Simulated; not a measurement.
# SbMn2Na3O6, a composed functional: a self-consistent calculation at fixed positions

Program: an electronic-structure code (development build), plane waves with its own PAW datasets. The cell is strained, with displaced atoms. It was generated, and needn't be a real material.

## Input

Lengths are in Å, energies in eV and positions fractional. Keys for the starting density, mixing and convergence are left out.

```yaml
crystal:
  lattice:
    - [2.688486, 4.623166, -0.008088]
    - [2.860357, -4.722653, 0.066711]
    - [1.820199, 0.008921, -5.365592]
  atoms:
    - { symbol: Sb, position: [0.985061, 0.993388, 0.008451] }
    - { symbol: Mn, position: [0.654891, 0.339073, 0.996037] }
    - { symbol: Mn, position: [0.326476, 0.645604, 0.004402] }
    - { symbol: Na, position: [0.483194, 0.486729, 0.489526] }
    - { symbol: Na, position: [0.818915, 0.127136, 0.506496] }
    - { symbol: Na, position: [0.168899, 0.832034, 0.498312] }
    - { symbol: O, position: [0.622778, 0.939126, 0.19567] }
    - { symbol: O, position: [0.040227, 0.364478, 0.786516] }
    - { symbol: O, position: [0.346852, 0.045745, 0.811089] }
    - { symbol: O, position: [0.955196, 0.646667, 0.214394] }
    - { symbol: O, position: [0.75115, 0.751308, 0.820485] }
    - { symbol: O, position: [0.224064, 0.239693, 0.197369] }
kpoints:
  mp_grid: { grid: [4, 4, 4], shift: [0.0, 0.5, 0.0] }
magnetization:
  spin_polarized: false
scf:
  occupations: { method: fermi_dirac }
  lower_state_search: "off"
hamiltonian:
  pseudopotentials: { kind: paw }
  xc:
    exchange: { pbe: { weight: 1.0, kappa: 0.564, mu: 0.1871 } }
    correlation: pbe
basis:
  ecutwfc: 420
```

## Result

- Free energy: -22045.7017 eV per cell, -1837.1418 eV per atom (its zero depends on the PAW datasets)
- Energy extrapolated to zero smearing: -22045.5334 eV per cell
- Valence electrons: 108
- k-points at the start of the run: 32
- Spin: not polarised

Electrons near each atom are the smooth valence density's integral over a sphere (radii in Å: Sb 1.40, Mn 1.40, Na 1.40, O 0.95). The spheres may overlap, only waves up to 11 Å⁻¹ are summed, and the values aren't ionic charges.

| Atom | Electrons |
|---|---|
| Sb 1 | 14.26 |
| Mn 2 | 14.40 |
| Mn 3 | 14.47 |
| Na 4 | 8.40 |
| Na 5 | 8.49 |
| Na 6 | 8.49 |
| O 7 | 5.72 |
| O 8 | 5.63 |
| O 9 | 5.69 |
| O 10 | 5.67 |
| O 11 | 5.73 |
| O 12 | 5.71 |

Long-wave Fourier components of the smooth valence density, as its integral over the cell times exp(-iG·r), in electrons:

| h k l | d, Å | Re | Im |
|---|---|---|---|
| 0 0 1 | 5.384 | 25.1 | -1.28 |
| 1 -1 0 | 4.670 | 4.46 | 1.38 |
| 0 1 0 | 4.670 | 2.25 | 1.05 |
| 1 0 0 | 4.515 | 2.12 | -0.69 |
| 0 1 1 | 4.116 | -0.11 | -0.41 |
| 1 0 1 | 4.049 | -1.29 | 1.02 |
| 1 -1 1 | 3.555 | 1.72 | -1.61 |
| 1 -1 -1 | 3.501 | 0.67 | 0.81 |
| 0 1 -1 | 3.136 | -4.53 | 0.16 |
| 1 0 -1 | 3.070 | -0.90 | 0.81 |
| 1 -2 0 | 2.728 | 4.50 | 2.17 |
| 1 1 1 | 2.726 | 9.37 | -0.90 |
| 0 0 2 | 2.692 | 26.4 | 0.53 |
| 0 1 2 | 2.662 | -3.85 | -1.47 |

This state isn't known to be the ground state.
